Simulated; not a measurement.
# LaN, r2SCAN: a self-consistent calculation at fixed positions

Program: an electronic-structure code (development build), plane waves with its own PAW datasets. The system is an isolated atom, molecule or cluster in a periodic box.

## Input

Lengths are in Å, energies in eV and positions fractional. Keys for the starting density, mixing and convergence are left out.

```yaml
crystal:
  lattice:
    - [12.191472, 0.0, 0.0]
    - [0.0, 12.186417, 0.0]
    - [0.0, 0.0, 13.107584]
  atoms:
    - { symbol: La, position: [0.1643, 0.331234, 0.801037] }
    - { symbol: "N", position: [0.198566, 0.088712, 0.947051] }
kpoints:
  mp_grid: { grid: [1, 1, 1], shift: [0.0, 0.0, 0.0] }
magnetization:
  spin_polarized: false
scf:
  occupations: { method: fermi_dirac }
  lower_state_search: "off"
hamiltonian:
  pseudopotentials: { kind: paw }
  xc: r2scan
basis:
  ecutwfc: 500
```

## Result

- Free energy: -6638.7800 eV per cell, -3319.3900 eV per atom (its zero depends on the PAW datasets)
- Energy extrapolated to zero smearing: -6638.5006 eV per cell
- Valence electrons: 16
- k-points at the start of the run: 1
- Spin: not polarised

Electrons near each atom are the smooth valence density's integral over a sphere (radii in Å: La 1.40, N 1.02). The spheres may overlap, only waves up to 11 Å⁻¹ are summed, and the values aren't ionic charges.

| Atom | Electrons |
|---|---|
| La 1 | 8.02 |
| N 2 | 4.14 |

Long-wave Fourier components of the smooth valence density, as its integral over the cell times exp(-iG·r), in electrons:

| h k l | d, Å | Re | Im |
|---|---|---|---|
| 0 0 1 | 13.108 | 8.14 | 11.0 |
| 1 0 0 | 12.191 | 6.66 | -13.4 |
| 0 1 0 | 12.186 | -0.22 | -11.3 |
| 1 0 1 | 8.927 | 12.0 | -2.13 |
| 1 0 -1 | 8.927 | -5.98 | -12.0 |
| 0 1 1 | 8.925 | 11.2 | -7.87 |
| 0 1 -1 | 8.925 | -5.72 | -2.30 |
| 1 1 0 | 8.619 | -10.2 | -5.28 |
| 1 -1 0 | 8.619 | 8.49 | 4.54 |
| 1 1 1 | 7.202 | -1.94 | -13.1 |
| 1 1 -1 | 7.202 | -5.62 | 3.77 |
| 1 -1 1 | 7.202 | -0.96 | 4.63 |
| 1 -1 -1 | 7.202 | 10.9 | -5.98 |
| 0 0 2 | 6.554 | -2.71 | 7.94 |

This state isn't known to be the ground state.
